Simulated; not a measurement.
# Sr8Pd4, a composed functional: a self-consistent calculation at fixed positions

Program: an electronic-structure code (development build), plane waves with its own PAW datasets. The cell is a known structure type with other elements put in, at an estimated volume. It was generated, and needn't be a real material.

## Input

Lengths are in Å, energies in eV and positions fractional. Keys for the starting density, mixing and convergence are left out.

```yaml
crystal:
  lattice:
    - [7.886321, 0.0, 0.0]
    - [0.0, 5.034358, 0.0]
    - [0.0, 0.0, 9.468254]
  atoms:
    - { symbol: Sr, position: [0.847, 0.25, 0.077] }
    - { symbol: Sr, position: [0.653, 0.75, 0.577] }
    - { symbol: Sr, position: [0.347, 0.25, 0.423] }
    - { symbol: Sr, position: [0.153, 0.75, 0.923] }
    - { symbol: Sr, position: [0.982, 0.25, 0.676] }
    - { symbol: Sr, position: [0.518, 0.75, 0.176] }
    - { symbol: Sr, position: [0.482, 0.25, 0.824] }
    - { symbol: Sr, position: [0.018, 0.75, 0.324] }
    - { symbol: Pd, position: [0.248, 0.25, 0.102] }
    - { symbol: Pd, position: [0.252, 0.75, 0.602] }
    - { symbol: Pd, position: [0.748, 0.25, 0.398] }
    - { symbol: Pd, position: [0.752, 0.75, 0.898] }
kpoints:
  mp_grid: { grid: [3, 4, 2], shift: [0.0, 0.0, 0.5] }
magnetization:
  spin_polarized: false
scf:
  occupations: { method: fermi_dirac, width: 0.0121 }
  lower_state_search: "off"
hamiltonian:
  pseudopotentials: { kind: paw }
  xc:
    exchange: { pbe: { weight: 1.0, kappa: 0.604, mu: 0.1311 } }
    correlation: lyp
basis:
  ecutwfc: 420
```

## Result

- Free energy: -55502.5322 eV per cell, -4625.2110 eV per atom (its zero depends on the PAW datasets)
- Energy extrapolated to zero smearing: -55502.5315 eV per cell
- Valence electrons: 152
- k-points at the start of the run: 6
- Spin: not polarised

Electrons near each atom are the smooth valence density's integral over a sphere (radii in Å: Sr 1.40, Pd 1.40). The spheres may overlap, only waves up to 11 Å⁻¹ are summed, and the values aren't ionic charges.

| Atom | Electrons |
|---|---|
| Sr 1 | 8.10 |
| Sr 2 | 8.10 |
| Sr 3 | 8.10 |
| Sr 4 | 8.10 |
| Sr 5 | 8.03 |
| Sr 6 | 8.03 |
| Sr 7 | 8.03 |
| Sr 8 | 8.03 |
| Pd 9 | 17.22 |
| Pd 10 | 17.22 |
| Pd 11 | 17.22 |
| Pd 12 | 17.22 |

Long-wave Fourier components of the smooth valence density, as its integral over the cell times exp(-iG·r), in electrons:

| h k l | d, Å | Re | Im |
|---|---|---|---|
| 1 0 1 | 6.060 | 2.63 | 0.00 |
| 1 0 -1 | 6.060 | 2.63 | 0.00 |
| 0 0 2 | 4.734 | 16.5 | 0.00 |
| 0 1 1 | 4.445 | -24.1 | 0.00 |
| 0 1 -1 | 4.445 | 24.1 | 0.00 |
| 1 0 2 | 4.059 | -35.4 | 0.00 |
| 1 0 -2 | 4.059 | 35.4 | 0.00 |
| 2 0 0 | 3.943 | -40.7 | 0.00 |
| 1 1 1 | 3.872 | -28.3 | 0.00 |
| 1 1 -1 | 3.872 | -28.3 | 0.00 |
| 1 -1 1 | 3.872 | 28.3 | 0.00 |
| 1 -1 -1 | 3.872 | 28.3 | 0.00 |
| 2 0 1 | 3.640 | 4.49 | 0.00 |
| 2 0 -1 | 3.640 | -4.49 | 0.00 |

This state isn't known to be the ground state.
